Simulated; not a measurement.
# CrO4, PBE: a self-consistent calculation at fixed positions

Program: an electronic-structure code (development build), plane waves with its own PAW datasets. The system is an isolated atom, molecule or cluster in a periodic box.

## Input

Lengths are in Å, energies in eV and positions fractional. Keys for the starting density, mixing and convergence are left out.

```yaml
crystal:
  lattice:
    - [8.935741, 0.0, 0.0]
    - [0.0, 10.643289, 0.0]
    - [0.0, 0.0, 10.365184]
  atoms:
    - { symbol: Cr, position: [0.496842823, 0.496295791, 0.502815217], spin: 3 }
    - { symbol: O, position: [0.418198764, 0.540925778, 0.360525761] }
    - { symbol: O, position: [0.479141503, 0.648894642, 0.549225939] }
    - { symbol: O, position: [0.581801236, 0.462507889, 0.639474239] }
    - { symbol: O, position: [0.513250729, 0.351105358, 0.446026656] }
kpoints:
  mp_grid: { grid: [1, 1, 1], shift: [0.0, 0.0, 0.0] }
magnetization:
  spin_polarized: true
scf:
  occupations: { method: fermi_dirac }
hamiltonian:
  pseudopotentials: { kind: paw }
  xc: pbe
basis:
  ecutwfc: 420
```

## Result

- Free energy: -5637.5978 eV per cell, -1127.5196 eV per atom (its zero depends on the PAW datasets)
- Energy extrapolated to zero smearing: -5637.5850 eV per cell
- Valence electrons: 38
- k-points at the start of the run: 1
- Spin: collinear
- Total spin moment of the cell: about 0.0 μB

Electrons near each atom are the smooth valence density's integral over a sphere (radii in Å: Cr 1.40, O 0.95). The spheres may overlap, only waves up to 11 Å⁻¹ are summed, and the values aren't ionic charges. The spin moments are the program's own, from other spheres that don't overlap.

| Atom | Electrons | Spin moment, μB |
|---|---|---|
| Cr 1 | 16.34 | 0.00 |
| O 2 | 5.45 | -0.46 |
| O 3 | 5.45 | 0.53 |
| O 4 | 5.52 | 0.33 |
| O 5 | 5.50 | -0.40 |

Long-wave Fourier components of the smooth valence density, as its integral over the cell times exp(-iG·r), in electrons:

| h k l | d, Å | Re | Im |
|---|---|---|---|
| 0 1 0 | 10.643 | -31.5 | -0.17 |
| 0 0 1 | 10.365 | -31.7 | 0.05 |
| 1 0 0 | 8.936 | -34.8 | -0.52 |
| 0 1 1 | 7.426 | 25.2 | 0.03 |
| 0 1 -1 | 7.426 | 26.8 | 0.30 |
| 1 1 0 | 6.844 | 31.1 | 0.58 |
| 1 -1 0 | 6.844 | 26.3 | 0.16 |
| 1 0 1 | 6.768 | 25.4 | 0.45 |
| 1 0 -1 | 6.768 | 33.4 | 0.53 |
| 1 1 1 | 5.711 | -20.8 | -0.42 |
| 1 1 -1 | 5.711 | -30.8 | -0.70 |
| 1 -1 1 | 5.711 | -19.3 | -0.06 |
| 1 -1 -1 | 5.711 | -25.2 | -0.28 |
| 0 2 0 | 5.322 | 17.9 | 0.33 |

This state isn't known to be the ground state.
